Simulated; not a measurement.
# O4Ag4Rb4, a composed functional: a self-consistent calculation at fixed positions

Program: an electronic-structure code (development build), plane waves with its own PAW datasets. The cell is a slab in vacuum. It was generated, and needn't be a real material.

## Input

Lengths are in Å, energies in eV and positions fractional. Keys for the starting density, mixing and convergence are left out.

```yaml
crystal:
  lattice:
    - [5.761254, 0.0, 0.0]
    - [-2.885955, -7.109541, 0.0]
    - [0.0, 0.0, 19.915958]
  atoms:
    - { symbol: O, position: [0.634543, 0.776288, 0.278787] }
    - { symbol: O, position: [0.357807, 0.224545, 0.274994] }
    - { symbol: O, position: [0.348854, 0.199567, 0.077395] }
    - { symbol: O, position: [0.64888, 0.77691, 0.08003] }
    - { symbol: Ag, position: [0.358554, 0.210715, 0.180085] }
    - { symbol: Ag, position: [0.513992, 0.495862, 0.072128] }
    - { symbol: Ag, position: [0.635952, 0.798757, 0.173777] }
    - { symbol: Ag, position: [0.496622, 0.490547, 0.280719] }
    - { symbol: Rb, position: [0.848017, 0.188781, 0.065773] }
    - { symbol: Rb, position: [0.146447, 0.808231, 0.070139] }
    - { symbol: Rb, position: [0.182699, 0.82303, 0.285635] }
    - { symbol: Rb, position: [0.815959, 0.192315, 0.292129] }
kpoints:
  mp_grid: { grid: [4, 3, 1], shift: [0.5, 0.5, 0.0] }
magnetization:
  spin_polarized: false
scf:
  occupations: { method: fermi_dirac }
  lower_state_search: "off"
hamiltonian:
  pseudopotentials: { kind: paw }
  xc: { exchange: { slater: 0.5, pbe: 0.5 }, correlation: pbe }
basis:
  ecutwfc: 420
```

## Result

- Free energy: -45008.7986 eV per cell, -3750.7332 eV per atom (its zero depends on the PAW datasets)
- Energy extrapolated to zero smearing: -45008.7980 eV per cell
- Valence electrons: 136
- k-points at the start of the run: 6
- Spin: not polarised

Electrons near each atom are the smooth valence density's integral over a sphere (radii in Å: O 0.95, Ag 1.40, Rb 1.40). The spheres may overlap, only waves up to 11 Å⁻¹ are summed, and the values aren't ionic charges.

| Atom | Electrons |
|---|---|
| O 1 | 5.54 |
| O 2 | 5.68 |
| O 3 | 5.53 |
| O 4 | 5.63 |
| Ag 5 | 18.42 |
| Ag 6 | 18.19 |
| Ag 7 | 18.39 |
| Ag 8 | 18.42 |
| Rb 9 | 7.46 |
| Rb 10 | 7.47 |
| Rb 11 | 7.46 |
| Rb 12 | 7.46 |

Long-wave Fourier components of the smooth valence density, as the integral over the cell of the density times exp(-iG·r), in electrons:

| h k l | d, Å | Re | Im |
|---|---|---|---|
| 0 0 1 | 19.916 | 50.3 | -102 |
| 0 0 2 | 9.958 | -36.3 | -47.2 |
| 0 1 0 | 7.109 | -9.11 | -1.78 |
| 0 1 1 | 6.696 | -3.88 | 5.36 |
| 0 1 -1 | 6.696 | -0.73 | -4.32 |
| 0 0 3 | 6.639 | 0.02 | -0.41 |
| 0 1 2 | 5.786 | -0.82 | -1.89 |
| 0 1 -2 | 5.786 | -3.65 | 5.07 |
| 1 -1 0 | 5.341 | 50.0 | -2.47 |
| 1 0 0 | 5.338 | -55.0 | 0.68 |
| 1 -1 1 | 5.159 | 18.9 | -40.1 |
| 1 -1 -1 | 5.159 | 22.0 | 37.3 |
| 1 0 1 | 5.156 | -20.2 | 45.3 |
| 1 0 -1 | 5.156 | -19.2 | -42.5 |

This state isn't known to be the ground state.
